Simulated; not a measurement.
# SnScMgPd, PBE: a self-consistent calculation at fixed positions

Program: an electronic-structure code (development build), plane waves with its own PAW datasets. The cell is a known structure type with other elements put in, then strained and with its atoms displaced. It was generated, and needn't be a real material.

## Input

Lengths are in Å, energies in eV and positions fractional. Keys for the starting density, mixing and convergence are left out.

```yaml
crystal:
  lattice:
    - [0.087564, 3.249428, 3.345561]
    - [3.368786, 0.009429, 3.423696]
    - [3.336606, 3.295383, 0.041609]
  atoms:
    - { symbol: Sn, position: [0.901143, 0.998002, 0.045436] }
    - { symbol: Sc, position: [0.761215, 0.737171, 0.738626] }
    - { symbol: Mg, position: [0.485479, 0.51818, 0.505967] }
    - { symbol: Pd, position: [0.259056, 0.297473, 0.239151] }
kpoints:
  mp_grid: { grid: [5, 5, 5], shift: [0.5, 0.0, 0.5] }
magnetization:
  spin_polarized: false
scf:
  occupations: { method: fermi_dirac }
  lower_state_search: "off"
hamiltonian:
  pseudopotentials: { kind: paw }
  xc: pbe
basis:
  ecutwfc: 420
```

## Result

- Free energy: -17057.7341 eV per cell, -4264.4335 eV per atom (its zero depends on the PAW datasets)
- Energy extrapolated to zero smearing: -17057.6968 eV per cell
- Valence electrons: 53
- k-points at the start of the run: 63
- Spin: not polarised

Electrons near each atom are the smooth valence density's integral over a sphere (radii in Å: Sn 1.40, Sc 1.40, Mg 1.40, Pd 1.40). The spheres may overlap, only waves up to 11 Å⁻¹ are summed, and the values aren't ionic charges.

| Atom | Electrons |
|---|---|
| Sn 1 | 12.60 |
| Sc 2 | 9.73 |
| Mg 3 | 9.16 |
| Pd 4 | 17.43 |

Long-wave Fourier components of the smooth valence density, as its integral over the cell times exp(-iG·r), in electrons:

| h k l | d, Å | Re | Im |
|---|---|---|---|
| 1 1 1 | 3.878 | 5.96 | 9.44 |
| 0 1 0 | 3.862 | -2.64 | -4.53 |
| 0 0 1 | 3.815 | 1.94 | -8.56 |
| 1 0 0 | 3.744 | -0.12 | -1.17 |
| 1 1 0 | 3.362 | -4.15 | 9.52 |
| 0 1 1 | 3.307 | -3.12 | -1.72 |
| 1 0 1 | 3.267 | -3.57 | 3.15 |
| 1 2 1 | 2.401 | 25.2 | -3.18 |
| 0 1 -1 | 2.357 | 25.9 | -1.86 |
| 1 1 2 | 2.344 | 26.3 | -1.45 |
| 2 1 1 | 2.330 | 23.2 | 2.35 |
| 1 0 -1 | 2.316 | 23.8 | 3.88 |
| 1 -1 0 | 2.304 | 24.8 | 6.21 |
| 1 2 0 | 2.042 | 3.49 | 5.77 |

This state isn't known to be the ground state.
